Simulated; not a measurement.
# Al6Ni4La2, PBE: a self-consistent calculation at fixed positions

Program: an electronic-structure code (development build), plane waves with its own PAW datasets. The cell is strained, with displaced atoms. It was generated, and needn't be a real material.

## Input

Lengths are in Å, energies in eV and positions fractional. Keys for the starting density, mixing and convergence are left out.

```yaml
crystal:
  lattice:
    - [5.285314, 4.023428, 0.052335]
    - [5.230233, -3.951902, 0.046498]
    - [-0.049911, -0.003828, -5.121315]
  atoms:
    - { symbol: Al, position: [0.475107, 0.915426, 0.751818] }
    - { symbol: Al, position: [0.523836, 0.083733, 0.246267] }
    - { symbol: Al, position: [0.919197, 0.482275, 0.244729] }
    - { symbol: Al, position: [0.077126, 0.53389, 0.768549] }
    - { symbol: Ni, position: [0.193419, 0.192895, 0.013538] }
    - { symbol: Ni, position: [0.805594, 0.793181, 0.489648] }
    - { symbol: Ni, position: [0.802571, 0.806627, 0.987238] }
    - { symbol: Ni, position: [0.206667, 0.187118, 0.489951] }
    - { symbol: Al, position: [0.051502, 0.946921, 0.764675] }
    - { symbol: Al, position: [0.931816, 0.082695, 0.241244] }
    - { symbol: La, position: [0.648824, 0.333188, 0.754714] }
    - { symbol: La, position: [0.335787, 0.665342, 0.240962] }
kpoints:
  mp_grid: { grid: [3, 3, 4], shift: [0.5, 0.0, 0.5] }
magnetization:
  spin_polarized: false
scf:
  occupations: { method: fermi_dirac }
  lower_state_search: "off"
hamiltonian:
  pseudopotentials: { kind: paw }
  xc: pbe
basis:
  ecutwfc: 420
```

## Result

- Free energy: -39091.1644 eV per cell, -3257.5970 eV per atom (its zero depends on the PAW datasets)
- Energy extrapolated to zero smearing: -39091.0555 eV per cell
- Valence electrons: 112
- k-points at the start of the run: 18
- Spin: not polarised

Electrons near each atom are the smooth valence density's integral over a sphere (radii in Å: Al 1.40, Ni 1.38, La 1.40). The spheres may overlap, only waves up to 11 Å⁻¹ are summed, and the values aren't ionic charges.

| Atom | Electrons |
|---|---|
| Al 1 | 2.25 |
| Al 2 | 2.28 |
| Al 3 | 2.31 |
| Al 4 | 2.24 |
| Ni 5 | 17.91 |
| Ni 6 | 17.81 |
| Ni 7 | 17.91 |
| Ni 8 | 17.81 |
| Al 9 | 2.38 |
| Al 10 | 2.39 |
| La 11 | 8.22 |
| La 12 | 8.21 |

Long-wave Fourier components of the smooth valence density, as its integral over the cell times exp(-iG·r), in electrons:

| h k l | d, Å | Re | Im |
|---|---|---|---|
| 1 0 0 | 6.396 | 15.7 | -0.47 |
| 0 1 0 | 6.312 | 17.6 | 0.53 |
| 1 1 0 | 5.257 | -38.1 | -0.21 |
| 0 0 1 | 5.121 | 1.21 | -2.17 |
| 1 0 -1 | 4.022 | 10.8 | 1.39 |
| 0 1 -1 | 3.997 | -4.85 | 0.08 |
| 1 -1 0 | 3.987 | 52.8 | -2.87 |
| 1 0 1 | 3.973 | -8.82 | -0.80 |
| 0 1 1 | 3.957 | 5.73 | -0.95 |
| 1 1 -1 | 3.704 | 3.89 | -1.29 |
| 1 1 1 | 3.633 | -0.76 | 1.92 |
| 2 1 0 | 3.225 | -51.0 | -0.81 |
| 2 0 0 | 3.198 | -45.0 | 1.03 |
| 1 2 0 | 3.192 | -49.9 | -2.87 |

This state isn't known to be the ground state.
